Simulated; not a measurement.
# CdN2Be2, a composed functional: a self-consistent calculation at fixed positions

Program: an electronic-structure code (development build), plane waves with its own PAW datasets. The cell is a known structure type with other elements put in, then strained and with its atoms displaced. It was generated, and needn't be a real material.

## Input

Lengths are in Å, energies in eV and positions fractional. Keys for the starting density, mixing and convergence are left out.

```yaml
crystal:
  lattice:
    - [3.337047, 3.419819, -0.04457]
    - [3.36286, -3.445287, 0.008385]
    - [0.017519, 0.025295, -3.254486]
  atoms:
    - { symbol: Cd, position: [0.992738, 0.973536, 0.022038] }
    - { symbol: "N", position: [0.262407, 0.773753, 0.008745] }
    - { symbol: "N", position: [0.766378, 0.256963, 0.964169] }
    - { symbol: Be, position: [0.227433, 0.2502, 0.523845] }
    - { symbol: Be, position: [0.747125, 0.76395, 0.488282] }
kpoints:
  mp_grid: { grid: [3, 2, 4], shift: [0, 0, 0] }
magnetization:
  spin_polarized: false
scf:
  occupations: { method: fermi_dirac, width: 0.1025 }
hamiltonian:
  pseudopotentials: { kind: paw }
  xc:
    exchange: hjs_pbesol
    correlation: pbesol
    exx: { coeff: 0.329, omega: 0.251 }
basis:
  ecutwfc: 420
```

## Result

The hybrid ran on the mesh above. Its free energy and density were then corrected to a 4×4×6 mesh, by adding the change that a PBEsol run showed between the two meshes.

- Free energy: -9141.1213 eV per cell, -1828.2243 eV per atom (its zero depends on the PAW datasets)
- Valence electrons: 34
- k-points at the start of the run: 14
- Spin: not polarised

Electrons near each atom are the smooth valence density's integral over a sphere (radii in Å: Cd 1.40, N 1.02, Be 1.31). The spheres may overlap, only waves up to 11 Å⁻¹ are summed, and the values aren't ionic charges.

| Atom | Electrons |
|---|---|
| Cd 1 | 20.66 |
| N 2 | 4.99 |
| N 3 | 4.67 |
| Be 4 | 1.14 |
| Be 5 | 1.36 |

Long-wave Fourier components of the smooth valence density, as its integral over the cell times exp(-iG·r), in electrons:

| h k l | d, Å | Re | Im |
|---|---|---|---|
| 0 1 0 | 4.813 | 17.1 | 2.75 |
| 1 0 0 | 4.776 | 16.9 | 0.80 |
| 1 -1 0 | 3.432 | 7.84 | -1.65 |
| 1 1 0 | 3.350 | 20.3 | 1.64 |
| 0 0 1 | 3.254 | 20.3 | -1.33 |
| 1 0 1 | 2.713 | 11.5 | -1.18 |
| 0 1 -1 | 2.700 | 11.0 | 3.84 |
| 0 1 1 | 2.692 | 13.4 | 0.33 |
| 1 0 -1 | 2.666 | 12.7 | 2.06 |
| 0 2 0 | 2.406 | 5.28 | 4.75 |
| 2 0 0 | 2.388 | 5.82 | 2.01 |
| 1 -1 1 | 2.380 | 5.40 | -3.37 |
| 1 1 1 | 2.347 | 15.9 | 0.29 |
| 1 -1 -1 | 2.343 | 5.82 | 0.61 |

This state isn't known to be the ground state.
